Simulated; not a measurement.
# Si4Ir4Ho4, PBE: a self-consistent calculation at fixed positions

Program: an electronic-structure code (development build), plane waves with its own PAW datasets. The cell is strained, with displaced atoms. It was generated, and needn't be a real material.

## Input

Lengths are in Å, energies in eV and positions fractional. Keys for the starting density, mixing and convergence are left out.

```yaml
crystal:
  lattice:
    - [6.646677, -0.067514, 0.109037]
    - [-0.041631, 4.289755, -0.002341]
    - [0.119874, -0.004173, 7.391372]
  atoms:
    - { symbol: Si, position: [0.327664, 0.254573, 0.416935] }
    - { symbol: Si, position: [0.236666, 0.716368, 0.89314] }
    - { symbol: Si, position: [0.787296, 0.237966, 0.11108] }
    - { symbol: Si, position: [0.735107, 0.725195, 0.600229] }
    - { symbol: Ir, position: [0.160636, 0.27451, 0.065352] }
    - { symbol: Ir, position: [0.379089, 0.74324, 0.567446] }
    - { symbol: Ir, position: [0.6481, 0.222111, 0.405711] }
    - { symbol: Ir, position: [0.863479, 0.744745, 0.920002] }
    - { symbol: Ho, position: [0.006213, 0.278575, 0.649375] }
    - { symbol: Ho, position: [0.485316, 0.732991, 0.171423] }
    - { symbol: Ho, position: [0.49809, 0.260064, 0.809279] }
    - { symbol: Ho, position: [0.990933, 0.796841, 0.316087] }
kpoints:
  mp_grid: { grid: [3, 4, 3], shift: [0.0, 0.0, 0.0] }
magnetization:
  spin_polarized: false
scf:
  occupations: { method: fermi_dirac }
  lower_state_search: "off"
hamiltonian:
  pseudopotentials: { kind: paw }
  xc: pbe
basis:
  ecutwfc: 420
```

## Result

- Free energy: -95561.3613 eV per cell, -7963.4468 eV per atom (its zero depends on the PAW datasets)
- Energy extrapolated to zero smearing: -95560.0597 eV per cell
- Valence electrons: 168
- k-points at the start of the run: 19
- Spin: not polarised

Electrons near each atom are the smooth valence density's integral over a sphere (radii in Å: Si 1.40, Ir 1.40, Ho 1.40). The spheres may overlap, only waves up to 11 Å⁻¹ are summed, and the values aren't ionic charges.

| Atom | Electrons |
|---|---|
| Si 1 | 4.18 |
| Si 2 | 3.82 |
| Si 3 | 3.74 |
| Si 4 | 3.76 |
| Ir 5 | 16.08 |
| Ir 6 | 16.22 |
| Ir 7 | 16.37 |
| Ir 8 | 16.00 |
| Ho 9 | 19.14 |
| Ho 10 | 19.15 |
| Ho 11 | 19.16 |
| Ho 12 | 19.13 |

Long-wave Fourier components of the smooth valence density, as its integral over the cell times exp(-iG·r), in electrons:

| h k l | d, Å | Re | Im |
|---|---|---|---|
| 0 0 1 | 7.388 | -2.60 | -1.87 |
| 1 0 0 | 6.643 | -2.81 | -1.00 |
| 1 0 1 | 5.022 | 1.90 | -3.84 |
| 1 0 -1 | 4.862 | -0.62 | -2.43 |
| 0 1 0 | 4.289 | -2.43 | -0.21 |
| 0 1 -1 | 3.710 | -32.2 | 10.4 |
| 0 1 1 | 3.708 | 23.1 | -3.79 |
| 0 0 2 | 3.694 | -6.05 | -2.48 |
| 1 -1 0 | 3.636 | 3.75 | 4.04 |
| 1 1 0 | 3.571 | 0.80 | 4.00 |
| 2 0 0 | 3.321 | 43.8 | 6.36 |
| 1 -1 1 | 3.287 | 26.9 | -5.68 |
| 1 0 2 | 3.274 | -20.1 | -3.34 |
| 1 -1 -1 | 3.239 | 21.8 | -1.48 |

This state isn't known to be the ground state.
